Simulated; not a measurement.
# O4S, a composed functional: a self-consistent calculation at fixed positions

Program: an electronic-structure code (development build), plane waves with its own PAW datasets. The cell is a crystal's, with a point defect. It was generated, and needn't be a real material.

## Input

Lengths are in Å, energies in eV and positions fractional. Keys for the starting density, mixing and convergence are left out.

```yaml
crystal:
  lattice:
    - [0.006954, 3.606184, 3.60236]
    - [3.625085, 0.004624, 3.60469]
    - [3.608545, 3.591974, 0.021164]
  atoms:
    - { symbol: O, position: [0.100727, 0.094363, 0.115148] }
    - { symbol: S, position: [0.648227, 0.121075, 0.120831] }
    - { symbol: O, position: [0.154914, 0.12641, 0.619568] }
    - { symbol: O, position: [0.102505, 0.633047, 0.154315] }
    - { symbol: O, position: [0.997905, 0.007229, 0.990843] }
kpoints:
  mp_grid: { grid: [3, 3, 3], shift: [0, 0, 0] }
magnetization:
  spin_polarized: false
scf:
  occupations: { method: gaussian, width: 0.0154 }
hamiltonian:
  pseudopotentials: { kind: paw }
  xc: { preset: r2scan0, exx: 0.053 }
basis:
  ecutwfc: 500
```

## Result

The hybrid ran on the mesh above. Its free energy and density were then corrected to a 4×4×4 mesh, by adding the change that an r2SCAN run showed between the two meshes.

- Free energy: -3158.7256 eV per cell, -631.7451 eV per atom (its zero depends on the PAW datasets)
- Valence electrons: 30
- k-points at the start of the run: 14
- Spin: not polarised

Electrons near each atom are the smooth valence density's integral over a sphere (radii in Å: O 0.95, S 1.32). The spheres may overlap, only waves up to 11 Å⁻¹ are summed, and the values aren't ionic charges.

| Atom | Electrons |
|---|---|
| O 1 | 5.76 |
| S 2 | 6.15 |
| O 3 | 5.40 |
| O 4 | 5.37 |
| O 5 | 6.29 |

Long-wave Fourier components of the smooth valence density, as its integral over the cell times exp(-iG·r), in electrons:

| h k l | d, Å | Re | Im |
|---|---|---|---|
| 1 1 1 | 4.171 | 13.6 | 3.86 |
| 0 1 0 | 4.163 | 11.6 | -5.31 |
| 1 0 0 | 4.160 | 13.5 | -7.20 |
| 0 0 1 | 4.138 | 10.2 | -6.19 |
| 0 1 1 | 3.613 | 6.84 | 1.67 |
| 1 0 1 | 3.597 | 6.39 | -1.30 |
| 1 1 0 | 3.593 | 5.09 | -1.44 |
| 1 2 1 | 2.556 | 1.94 | -2.39 |
| 1 -1 0 | 2.553 | 5.38 | -0.96 |
| 2 1 1 | 2.549 | 5.71 | -2.48 |
| 1 1 2 | 2.546 | 1.48 | -2.00 |
| 1 0 -1 | 2.539 | 5.16 | 2.62 |
| 0 1 -1 | 2.535 | 1.14 | -0.25 |
| 0 2 1 | 2.181 | 0.62 | -3.44 |

This state isn't known to be the ground state.
